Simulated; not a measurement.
# O8PH4Rb2, PBEsol: a self-consistent calculation at fixed positions

Program: an electronic-structure code (development build), plane waves with its own PAW datasets. The cell is a crystal's, with a point defect. It was generated, and needn't be a real material.

## Input

Lengths are in Å, energies in eV and positions fractional. Keys for the starting density, mixing and convergence are left out.

```yaml
crystal:
  lattice:
    - [0.003592, 5.35083, 3.608524]
    - [0.007908, -5.368148, 3.634044]
    - [5.439511, 0.006475, -3.612709]
  atoms:
    - { symbol: O, position: [0.285783, 0.039995, 0.057552] }
    - { symbol: O, position: [0.002742, 0.215331, 0.957754] }
    - { symbol: O, position: [0.960504, 0.227493, 0.423471] }
    - { symbol: O, position: [0.798841, 0.518581, 0.558305] }
    - { symbol: P, position: [0.016665, 0.018343, 0.005742] }
    - { symbol: H, position: [0.278098, 0.929323, 0.912862] }
    - { symbol: H, position: [0.010375, 0.374967, 0.107793] }
    - { symbol: H, position: [0.141224, 0.276536, 0.60277] }
    - { symbol: H, position: [0.646878, 0.530895, 0.408348] }
    - { symbol: Rb, position: [0.530797, 0.522646, 0.001262] }
    - { symbol: Rb, position: [0.253147, 0.758354, 0.487547] }
    - { symbol: O, position: [0.996325, 0.059438, 0.263593] }
    - { symbol: O, position: [0.776884, 0.7469, 0.762601] }
    - { symbol: O, position: [0.483282, 0.05099, 0.266044] }
    - { symbol: O, position: [0.776236, 0.216828, 0.727412] }
kpoints:
  mp_grid: { grid: [4, 4, 4], shift: [0.0, 0.5, 0.5] }
magnetization:
  spin_polarized: false
scf:
  occupations: { method: fermi_dirac }
  lower_state_search: "off"
hamiltonian:
  pseudopotentials: { kind: paw }
  xc: pbesol
total_charge: -2
basis:
  ecutwfc: 420
```

## Result

- Free energy: -11692.8807 eV per cell, -779.5254 eV per atom (its zero depends on the PAW datasets)
- Energy extrapolated to zero smearing: -11692.7994 eV per cell
- Valence electrons: 77
- k-points at the start of the run: 32
- Spin: not polarised

Electrons near each atom are the smooth valence density's integral over a sphere (radii in Å: O 0.95, P 1.39, H 0.66, Rb 1.40). The spheres may overlap, only waves up to 11 Å⁻¹ are summed, and the values aren't ionic charges.

| Atom | Electrons |
|---|---|
| O 1 | 6.08 |
| O 2 | 6.06 |
| O 3 | 5.70 |
| O 4 | 5.51 |
| P 5 | 9.06 |
| H 6 | 1.05 |
| H 7 | 0.70 |
| H 8 | 0.67 |
| H 9 | 0.69 |
| Rb 10 | 7.52 |
| Rb 11 | 7.53 |
| O 12 | 5.93 |
| O 13 | 5.72 |
| O 14 | 5.53 |
| O 15 | 5.40 |

Long-wave Fourier components of the smooth valence density, as its integral over the cell times exp(-iG·r), in electrons:

| h k l | d, Å | Re | Im |
|---|---|---|---|
| 0 0 1 | 5.445 | 2.18 | -1.57 |
| 1 -1 0 | 5.359 | 3.30 | 0.15 |
| 0 1 0 | 5.272 | 9.36 | -8.79 |
| 0 1 -1 | 5.258 | 11.5 | 5.80 |
| 1 0 0 | 5.252 | 10.3 | 5.49 |
| 1 0 -1 | 5.242 | 9.35 | -6.44 |
| 1 -1 -1 | 3.821 | 15.6 | -0.90 |
| 1 -1 1 | 3.818 | 15.6 | 0.85 |
| 1 1 -1 | 3.621 | 2.49 | -1.46 |
| 0 1 1 | 3.112 | 1.32 | -14.2 |
| 1 0 1 | 3.107 | -15.2 | -3.28 |
| 0 1 -2 | 3.104 | -12.7 | -2.07 |
| 1 0 -2 | 3.101 | 2.59 | -15.6 |
| 1 -2 0 | 3.081 | -14.5 | -1.91 |

This state isn't known to be the ground state.
